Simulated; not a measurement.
# Pt2Cl8, PBE: a self-consistent calculation at fixed positions

Program: an electronic-structure code (development build), plane waves with its own PAW datasets. The cell is a known structure type with other elements put in, at an estimated volume. It was generated, and needn't be a real material.

## Input

Lengths are in Å, energies in eV and positions fractional. Keys for the starting density, mixing and convergence are left out.

```yaml
crystal:
  lattice:
    - [0.0, 5.885628, 3.621144]
    - [0.0, -5.885628, 3.621144]
    - [6.079617, 0.0, -3.621144]
  atoms:
    - { symbol: Pt, position: [0.0, 0.0, 0.0] }
    - { symbol: Pt, position: [0.75, 0.25, 0.5] }
    - { symbol: Cl, position: [0.2787, 0.0055, 0.3182] }
    - { symbol: Cl, position: [0.6873, 0.9605, 0.6818] }
    - { symbol: Cl, position: [0.7105, 0.9373, 0.1818] }
    - { symbol: Cl, position: [0.7555, 0.5287, 0.8182] }
    - { symbol: Cl, position: [0.7701, 0.4919, 0.326] }
    - { symbol: Cl, position: [0.1659, 0.4441, 0.674] }
    - { symbol: Cl, position: [0.1941, 0.4159, 0.174] }
    - { symbol: Cl, position: [0.2419, 0.0201, 0.826] }
kpoints:
  mp_grid: { grid: [3, 3, 3], shift: [0.5, 0.5, 0.5] }
magnetization:
  spin_polarized: false
scf:
  occupations: { method: fermi_dirac }
  lower_state_search: "off"
hamiltonian:
  pseudopotentials: { kind: paw }
  xc: pbe
basis:
  ecutwfc: 420
```

## Result

- Free energy: -33684.4857 eV per cell, -3368.4486 eV per atom (its zero depends on the PAW datasets)
- Energy extrapolated to zero smearing: -33684.4061 eV per cell
- Valence electrons: 92
- k-points at the start of the run: 8
- Spin: not polarised

Electrons near each atom are the smooth valence density's integral over a sphere (radii in Å: Pt 1.40, Cl 1.28). The spheres may overlap, only waves up to 11 Å⁻¹ are summed, and the values aren't ionic charges.

| Atom | Electrons |
|---|---|
| Pt 1 | 16.75 |
| Pt 2 | 16.75 |
| Cl 3 | 6.08 |
| Cl 4 | 6.08 |
| Cl 5 | 6.08 |
| Cl 6 | 6.08 |
| Cl 7 | 6.14 |
| Cl 8 | 6.14 |
| Cl 9 | 6.14 |
| Cl 10 | 6.14 |

Long-wave Fourier components of the smooth valence density, as its integral over the cell times exp(-iG·r), in electrons:

| h k l | d, Å | Re | Im |
|---|---|---|---|
| 0 1 0 | 5.501 | 15.4 | -16.6 |
| 0 1 -1 | 5.501 | 16.6 | 15.4 |
| 1 0 0 | 5.501 | 16.6 | 15.4 |
| 1 0 -1 | 5.501 | 15.4 | -16.6 |
| 1 -1 1 | 4.229 | 29.5 | 0.00 |
| 1 -1 -1 | 4.229 | 29.5 | 0.00 |
| 0 1 1 | 3.387 | 11.6 | 11.6 |
| 1 0 1 | 3.387 | 11.6 | -11.6 |
| 0 1 -2 | 3.387 | 11.6 | -11.6 |
| 1 0 -2 | 3.387 | 11.6 | 11.6 |
| 2 -1 0 | 3.319 | 11.2 | -11.2 |
| 2 -1 -1 | 3.319 | 11.2 | 11.2 |
| 1 -2 0 | 3.319 | 11.2 | -11.2 |
| 1 -2 1 | 3.319 | 11.2 | 11.2 |

This state isn't known to be the ground state.
